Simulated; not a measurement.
# Hg2, r2SCAN: a self-consistent calculation at fixed positions

Program: an electronic-structure code (development build), plane waves with its own PAW datasets. The cell is a crystal's, with a point defect. It was generated, and needn't be a real material.

## Input

Lengths are in Å, energies in eV and positions fractional. Keys for the starting density, mixing and convergence are left out.

```yaml
crystal:
  lattice:
    - [4.576915, 0.019406, -0.011162]
    - [0.019406, 4.549808, -0.012456]
    - [-0.007353, -0.008205, 3.011746]
  atoms:
    - { symbol: Hg, position: [0.973843, 0.472665, 0.463003] }
    - { symbol: Hg, position: [0.507097, 0.015064, 0.519925] }
kpoints:
  mp_grid: { grid: [4, 4, 6], shift: [0.5, 0.0, 0.0] }
magnetization:
  spin_polarized: false
scf:
  occupations: { method: fermi_dirac, width: 0.0455 }
  lower_state_search: "off"
hamiltonian:
  pseudopotentials: { kind: paw }
  xc: r2scan
basis:
  ecutwfc: 500
```

## Result

- Free energy: -27655.4972 eV per cell, -13827.7486 eV per atom (its zero depends on the PAW datasets)
- Energy extrapolated to zero smearing: -27655.4946 eV per cell
- Valence electrons: 40
- k-points at the start of the run: 48
- Spin: not polarised

Electrons near each atom are the smooth valence density's integral over a sphere (radii in Å: Hg 1.40). The spheres may overlap, only waves up to 11 Å⁻¹ are summed, and the values aren't ionic charges.

| Atom | Electrons |
|---|---|
| Hg 1 | 18.51 |
| Hg 2 | 18.51 |

Long-wave Fourier components of the smooth valence density, as its integral over the cell times exp(-iG·r), in electrons:

| h k l | d, Å | Re | Im |
|---|---|---|---|
| 1 0 0 | 4.577 | -0.20 | 3.35 |
| 0 1 0 | 4.550 | 0.17 | -4.27 |
| 1 1 0 | 3.240 | -25.7 | -2.54 |
| 1 -1 0 | 3.213 | -26.4 | -0.56 |
| 0 0 1 | 3.012 | -24.7 | -1.32 |
| 1 0 -1 | 2.522 | -0.01 | 1.56 |
| 0 1 -1 | 2.518 | -0.01 | -0.95 |
| 1 0 1 | 2.510 | 0.67 | -5.86 |
| 0 1 1 | 2.505 | -0.60 | 6.44 |
| 2 0 0 | 2.288 | 18.4 | 2.21 |
| 0 2 0 | 2.275 | 18.1 | 1.40 |
| 1 1 -1 | 2.214 | 18.1 | 0.81 |
| 1 1 1 | 2.198 | 16.2 | 2.48 |
| 1 -1 1 | 2.198 | 17.7 | 1.33 |

This state isn't known to be the ground state.
